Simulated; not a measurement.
# La2Pd2Rb2N6, r2SCAN: a self-consistent calculation at fixed positions

Program: an electronic-structure code (development build), plane waves with its own PAW datasets. The cell is a known structure type with other elements put in, at an estimated volume. It was generated, and needn't be a real material.

## Input

Lengths are in Å, energies in eV and positions fractional. Keys for the starting density, mixing and convergence are left out.

```yaml
crystal:
  lattice:
    - [0.0, 4.063559, 0.0]
    - [6.845628, -2.031779, 0.0]
    - [2.046987, 0.0, -7.309816]
  atoms:
    - { symbol: La, position: [0.65026, 0.30052, 0.91728] }
    - { symbol: La, position: [0.34974, 0.69948, 0.08272] }
    - { symbol: Pd, position: [0.00608, 0.01216, 0.22541] }
    - { symbol: Pd, position: [0.99392, 0.98784, 0.77459] }
    - { symbol: Rb, position: [0.35744, 0.71488, 0.5652] }
    - { symbol: Rb, position: [0.64256, 0.28512, 0.4348] }
    - { symbol: "N", position: [0.8345, 0.669, 0.8642] }
    - { symbol: "N", position: [0.1655, 0.331, 0.1358] }
    - { symbol: "N", position: [0.4941, 0.9882, 0.797] }
    - { symbol: "N", position: [0.5059, 0.0118, 0.203] }
    - { symbol: "N", position: [0.151, 0.302, 0.7138] }
    - { symbol: "N", position: [0.849, 0.698, 0.2862] }
kpoints:
  mp_grid: { grid: [5, 3, 3], shift: [0.0, 0.0, 0.5] }
magnetization:
  spin_polarized: false
scf:
  occupations: { method: fermi_dirac }
  lower_state_search: "off"
hamiltonian:
  pseudopotentials: { kind: paw }
  xc: r2scan
basis:
  ecutwfc: 500
```

## Result

- Free energy: -35364.8701 eV per cell, -2947.0725 eV per atom (its zero depends on the PAW datasets)
- Energy extrapolated to zero smearing: -35364.6880 eV per cell
- Valence electrons: 106
- k-points at the start of the run: 23
- Spin: not polarised

Electrons near each atom are the smooth valence density's integral over a sphere (radii in Å: La 1.40, Pd 1.40, Rb 1.40, N 1.02). The spheres may overlap, only waves up to 11 Å⁻¹ are summed, and the values aren't ionic charges.

| Atom | Electrons |
|---|---|
| La 1 | 8.30 |
| La 2 | 8.30 |
| Pd 3 | 17.56 |
| Pd 4 | 17.56 |
| Rb 5 | 7.54 |
| Rb 6 | 7.54 |
| N 7 | 4.66 |
| N 8 | 4.66 |
| N 9 | 4.77 |
| N 10 | 4.77 |
| N 11 | 4.64 |
| N 12 | 4.64 |

Long-wave Fourier components of the smooth valence density, as its integral over the cell times exp(-iG·r), in electrons:

| h k l | d, Å | Re | Im |
|---|---|---|---|
| 0 0 1 | 7.310 | 13.5 | 0.00 |
| 0 1 0 | 6.592 | 25.4 | 0.00 |
| 0 1 1 | 5.723 | 5.16 | 0.00 |
| 0 1 -1 | 4.347 | 2.60 | 0.00 |
| 1 0 0 | 3.883 | 14.3 | 0.00 |
| 1 -1 0 | 3.883 | 14.3 | 0.00 |
| 0 0 2 | 3.655 | -27.0 | 0.00 |
| 0 1 2 | 3.640 | -26.6 | 0.00 |
| 1 0 1 | 3.548 | 3.24 | 0.00 |
| 1 -1 -1 | 3.548 | 3.24 | 0.00 |
| 0 2 1 | 3.364 | 0.30 | 0.00 |
| 1 0 -1 | 3.322 | 4.19 | 0.00 |
| 1 -1 1 | 3.322 | 4.19 | 0.00 |
| 0 2 0 | 3.296 | 5.81 | 0.00 |

This state isn't known to be the ground state.
